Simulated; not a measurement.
# MgZnAg2, r2SCAN: a self-consistent calculation at fixed positions

Program: an electronic-structure code (development build), plane waves with its own PAW datasets. The cell is strained, with displaced atoms. It was generated, and needn't be a real material.

## Input

Lengths are in Å, energies in eV and positions fractional. Keys for the starting density, mixing and convergence are left out.

```yaml
crystal:
  lattice:
    - [-0.066358, 3.35929, 3.232738]
    - [3.318781, 0.023629, 3.142751]
    - [3.251266, 3.201788, 0.091144]
  atoms:
    - { symbol: Mg, position: [0.004744, 0.984871, 0.004616] }
    - { symbol: Zn, position: [0.488811, 0.520971, 0.49655] }
    - { symbol: Ag, position: [0.229612, 0.241232, 0.254326] }
    - { symbol: Ag, position: [0.760195, 0.758512, 0.761299] }
kpoints:
  mp_grid: { grid: [5, 5, 5], shift: [0.5, 0.0, 0.5] }
magnetization:
  spin_polarized: false
scf:
  occupations: { method: gaussian, width: 0.0215 }
  lower_state_search: "off"
hamiltonian:
  pseudopotentials: { kind: paw }
  xc: r2scan
basis:
  ecutwfc: 500
```

## Result

- Free energy: -20460.3634 eV per cell, -5115.0908 eV per atom (its zero depends on the PAW datasets)
- Energy extrapolated to zero smearing: -20460.3632 eV per cell
- Valence electrons: 60
- k-points at the start of the run: 63
- Spin: not polarised

Electrons near each atom are the smooth valence density's integral over a sphere (radii in Å: Mg 1.40, Zn 1.40, Ag 1.40). The spheres may overlap, only waves up to 11 Å⁻¹ are summed, and the values aren't ionic charges.

| Atom | Electrons |
|---|---|
| Mg 1 | 9.03 |
| Zn 2 | 11.20 |
| Ag 3 | 18.14 |
| Ag 4 | 18.14 |

Long-wave Fourier components of the smooth valence density, as its integral over the cell times exp(-iG·r), in electrons:

| h k l | d, Å | Re | Im |
|---|---|---|---|
| 1 0 0 | 3.862 | 1.18 | -0.82 |
| 1 1 1 | 3.763 | -6.64 | 0.74 |
| 0 1 0 | 3.717 | -0.02 | 1.98 |
| 0 0 1 | 3.619 | -0.98 | -0.45 |
| 0 1 1 | 3.316 | -10.7 | 0.82 |
| 1 0 1 | 3.263 | -10.5 | 0.84 |
| 1 1 0 | 3.139 | -9.95 | -0.91 |
| 1 -1 0 | 2.374 | 33.8 | 1.31 |
| 2 1 1 | 2.329 | 32.7 | 0.56 |
| 1 2 1 | 2.282 | 32.2 | -0.69 |
| 1 1 2 | 2.280 | 32.4 | -1.34 |
| 1 0 -1 | 2.277 | 32.6 | 1.92 |
| 0 1 -1 | 2.201 | 31.6 | 0.64 |
| 1 -1 -1 | 2.019 | -0.89 | -1.74 |

This state isn't known to be the ground state.
